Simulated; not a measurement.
# Li2O7P2Ni2, a composed functional: a self-consistent calculation at fixed positions

Program: an electronic-structure code (development build), plane waves with its own PAW datasets. The cell is a crystal's, with a point defect. It was generated, and needn't be a real material.

## Input

Lengths are in Å, energies in eV and positions fractional. Keys for the starting density, mixing and convergence are left out.

```yaml
crystal:
  lattice:
    - [2.624968, 3.969274, -0.004773]
    - [2.621619, -3.967067, 0.019222]
    - [-0.016515, 0.018081, -5.960742]
  atoms:
    - { symbol: Li, position: [0.667998, 0.312396, 0.741512] }
    - { symbol: Li, position: [0.325266, 0.671953, 0.256979] }
    - { symbol: O, position: [0.254697, 0.768711, 0.943891] }
    - { symbol: O, position: [0.759765, 0.239939, 0.456674] }
    - { symbol: O, position: [0.761368, 0.249836, 0.041118] }
    - { symbol: O, position: [0.234867, 0.749754, 0.551114] }
    - { symbol: P, position: [0.353253, 0.650568, 0.753026] }
    - { symbol: P, position: [0.644387, 0.353367, 0.255414] }
    - { symbol: O, position: [0.691102, 0.753606, 0.7463] }
    - { symbol: O, position: [0.765903, 0.688963, 0.248913] }
    - { symbol: O, position: [0.23304, 0.310774, 0.750771] }
    - { symbol: Ni, position: [0.002483, 0.988177, 0.998566] }
    - { symbol: Ni, position: [0.022005, 0.020342, 0.509794] }
kpoints:
  mp_grid: { grid: [4, 4, 3], shift: [0.5, 0.5, 0.5] }
magnetization:
  spin_polarized: false
scf:
  occupations: { method: cold, width: 0.0733 }
  lower_state_search: "off"
hamiltonian:
  pseudopotentials: { kind: paw }
  xc: { exchange: { b88: 0.5, pbe: 0.5 }, correlation: lyp }
basis:
  ecutwfc: 420
```

## Result

- Free energy: -17597.6449 eV per cell, -1353.6650 eV per atom (its zero depends on the PAW datasets)
- Energy extrapolated to zero smearing: -17597.6456 eV per cell
- Valence electrons: 94
- k-points at the start of the run: 24
- Spin: not polarised

Electrons near each atom are the smooth valence density's integral over a sphere (radii in Å: Li 1.40, O 0.95, P 1.39, Ni 1.38). The spheres may overlap, only waves up to 11 Å⁻¹ are summed, and the values aren't ionic charges.

| Atom | Electrons |
|---|---|
| Li 1 | 3.84 |
| Li 2 | 3.38 |
| O 3 | 6.10 |
| O 4 | 5.98 |
| O 5 | 5.92 |
| O 6 | 6.03 |
| P 7 | 11.40 |
| P 8 | 8.90 |
| O 9 | 6.01 |
| O 10 | 5.98 |
| O 11 | 6.01 |
| Ni 12 | 17.76 |
| Ni 13 | 17.82 |

Long-wave Fourier components of the smooth valence density, as its integral over the cell times exp(-iG·r), in electrons:

| h k l | d, Å | Re | Im |
|---|---|---|---|
| 0 0 1 | 5.961 | -0.38 | 7.51 |
| 1 0 0 | 4.378 | 25.3 | 2.43 |
| 0 1 0 | 4.375 | 22.6 | 4.27 |
| 1 -1 0 | 3.968 | 19.5 | 0.48 |
| 0 1 -1 | 3.540 | 1.91 | 1.40 |
| 1 0 -1 | 3.531 | -11.0 | 2.42 |
| 1 0 1 | 3.526 | 10.6 | 0.85 |
| 0 1 1 | 3.514 | -0.98 | 4.20 |
| 1 -1 1 | 3.312 | -6.22 | 3.18 |
| 1 -1 -1 | 3.294 | 6.25 | -5.70 |
| 0 0 2 | 2.980 | 21.5 | -1.15 |
| 1 1 0 | 2.623 | 35.0 | -4.28 |
| 0 1 -2 | 2.472 | 30.5 | -4.08 |
| 1 0 -2 | 2.465 | 27.8 | -3.21 |

This state isn't known to be the ground state.
